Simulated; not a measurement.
# Cu2Se2Fe2O2, PBE: a self-consistent calculation at fixed positions

Program: an electronic-structure code (development build), plane waves with its own PAW datasets. The cell is a known structure type with other elements put in, at an estimated volume. It was generated, and needn't be a real material.

## Input

Lengths are in Å, energies in eV and positions fractional. Keys for the starting density, mixing and convergence are left out.

```yaml
crystal:
  lattice:
    - [3.928972, 0.0, 0.0]
    - [0.0, 3.928972, 0.0]
    - [0.0, 0.0, 8.887194]
  atoms:
    - { symbol: Cu, position: [0.75, 0.25, 0.5] }
    - { symbol: Cu, position: [0.25, 0.75, 0.5] }
    - { symbol: Se, position: [0.25, 0.25, 0.3442] }
    - { symbol: Se, position: [0.75, 0.75, 0.6558] }
    - { symbol: Fe, position: [0.25, 0.75, 0.0] }
    - { symbol: Fe, position: [0.75, 0.25, 0.0] }
    - { symbol: O, position: [0.25, 0.25, 0.9256] }
    - { symbol: O, position: [0.75, 0.75, 0.0744] }
kpoints:
  mp_grid: { grid: [5, 5, 2], shift: [0.0, 0.0, 0.5] }
magnetization:
  spin_polarized: false
scf:
  occupations: { method: fermi_dirac, width: 0.1089 }
  lower_state_search: "off"
hamiltonian:
  pseudopotentials: { kind: paw }
  xc: pbe
basis:
  ecutwfc: 420
```

## Result

- Free energy: -34280.0214 eV per cell, -4285.0027 eV per atom (its zero depends on the PAW datasets)
- Energy extrapolated to zero smearing: -34279.7486 eV per cell
- Valence electrons: 114
- k-points at the start of the run: 6
- Spin: not polarised

Electrons near each atom are the smooth valence density's integral over a sphere (radii in Å: Cu 1.40, Se 1.40, Fe 1.40, O 0.95). The spheres may overlap, only waves up to 11 Å⁻¹ are summed, and the values aren't ionic charges.

| Atom | Electrons |
|---|---|
| Cu 1 | 18.71 |
| Cu 2 | 18.71 |
| Se 3 | 15.07 |
| Se 4 | 15.07 |
| Fe 5 | 15.55 |
| Fe 6 | 15.55 |
| O 7 | 5.55 |
| O 8 | 5.55 |

Long-wave Fourier components of the smooth valence density, as its integral over the cell times exp(-iG·r), in electrons:

| h k l | d, Å | Re | Im |
|---|---|---|---|
| 0 0 1 | 8.887 | -12.8 | 0.00 |
| 0 0 2 | 4.444 | 56.1 | 0.00 |
| 0 1 1 | 3.594 | -15.5 | 0.00 |
| 0 1 -1 | 3.594 | 15.5 | 0.00 |
| 1 0 1 | 3.594 | -15.5 | 0.00 |
| 1 0 -1 | 3.594 | 15.5 | 0.00 |
| 0 0 3 | 2.962 | 16.1 | 0.00 |
| 0 1 2 | 2.943 | 26.9 | 0.00 |
| 0 1 -2 | 2.943 | -26.9 | 0.00 |
| 1 0 2 | 2.943 | 26.9 | 0.00 |
| 1 0 -2 | 2.943 | -26.9 | 0.00 |
| 1 1 0 | 2.778 | 20.8 | 0.00 |
| 1 -1 0 | 2.778 | -20.8 | 0.00 |
| 1 1 1 | 2.652 | -2.27 | 0.00 |

This state isn't known to be the ground state.
